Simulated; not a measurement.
# LuNaS2, PBE: a self-consistent calculation at fixed positions

Program: an electronic-structure code (development build), plane waves with its own PAW datasets. The cell is strained, with displaced atoms. It was generated, and needn't be a real material.

## Input

Lengths are in Å, energies in eV and positions fractional. Keys for the starting density, mixing and convergence are left out.

```yaml
crystal:
  lattice:
    - [3.838061, -0.078358, -0.017548]
    - [-1.98689, 3.447935, 0.017581]
    - [0.015399, -2.255207, 6.613453]
  atoms:
    - { symbol: Lu, position: [0.507636, 0.012487, 0.498237] }
    - { symbol: Na, position: [0.037777, 0.997329, 0.005967] }
    - { symbol: S, position: [0.260651, 0.444084, 0.720012] }
    - { symbol: S, position: [0.723395, 0.57447, 0.292787] }
kpoints:
  mp_grid: { grid: [6, 6, 3], shift: [0.0, 0.0, 0.0] }
magnetization:
  spin_polarized: false
scf:
  occupations: { method: gaussian, width: 0.0453 }
  lower_state_search: "off"
hamiltonian:
  pseudopotentials: { kind: paw }
  xc: pbe
basis:
  ecutwfc: 420
```

## Result

- Free energy: -18029.8007 eV per cell, -4507.4502 eV per atom (its zero depends on the PAW datasets)
- Energy extrapolated to zero smearing: -18029.8007 eV per cell
- Valence electrons: 46
- k-points at the start of the run: 56
- Spin: not polarised

Electrons near each atom are the smooth valence density's integral over a sphere (radii in Å: Lu 1.40, Na 1.40, S 1.32). The spheres may overlap, only waves up to 11 Å⁻¹ are summed, and the values aren't ionic charges.

| Atom | Electrons |
|---|---|
| Lu 1 | 22.98 |
| Na 2 | 8.26 |
| S 3 | 5.45 |
| S 4 | 5.51 |

Long-wave Fourier components of the smooth valence density, as its integral over the cell times exp(-iG·r), in electrons:

| h k l | d, Å | Re | Im |
|---|---|---|---|
| 0 0 1 | 6.619 | -16.8 | -0.44 |
| 1 -1 0 | 3.358 | -8.21 | -1.95 |
| 0 1 -1 | 3.355 | -12.4 | 2.02 |
| 0 0 2 | 3.309 | 19.4 | 0.34 |
| 1 0 0 | 3.239 | -11.9 | -0.78 |
| 0 1 0 | 3.227 | 19.1 | -0.96 |
| 1 -1 1 | 3.208 | 18.6 | -1.64 |
| 1 0 -1 | 3.125 | 18.8 | -2.89 |
| 1 -1 -1 | 2.820 | 26.3 | -0.55 |
| 0 1 -2 | 2.802 | 27.7 | -0.96 |
| 1 0 1 | 2.734 | 26.9 | -2.28 |
| 0 1 1 | 2.592 | -7.00 | 0.70 |
| 1 -1 2 | 2.570 | -9.93 | -2.83 |
| 1 0 -2 | 2.538 | -7.25 | 0.35 |

This state isn't known to be the ground state.
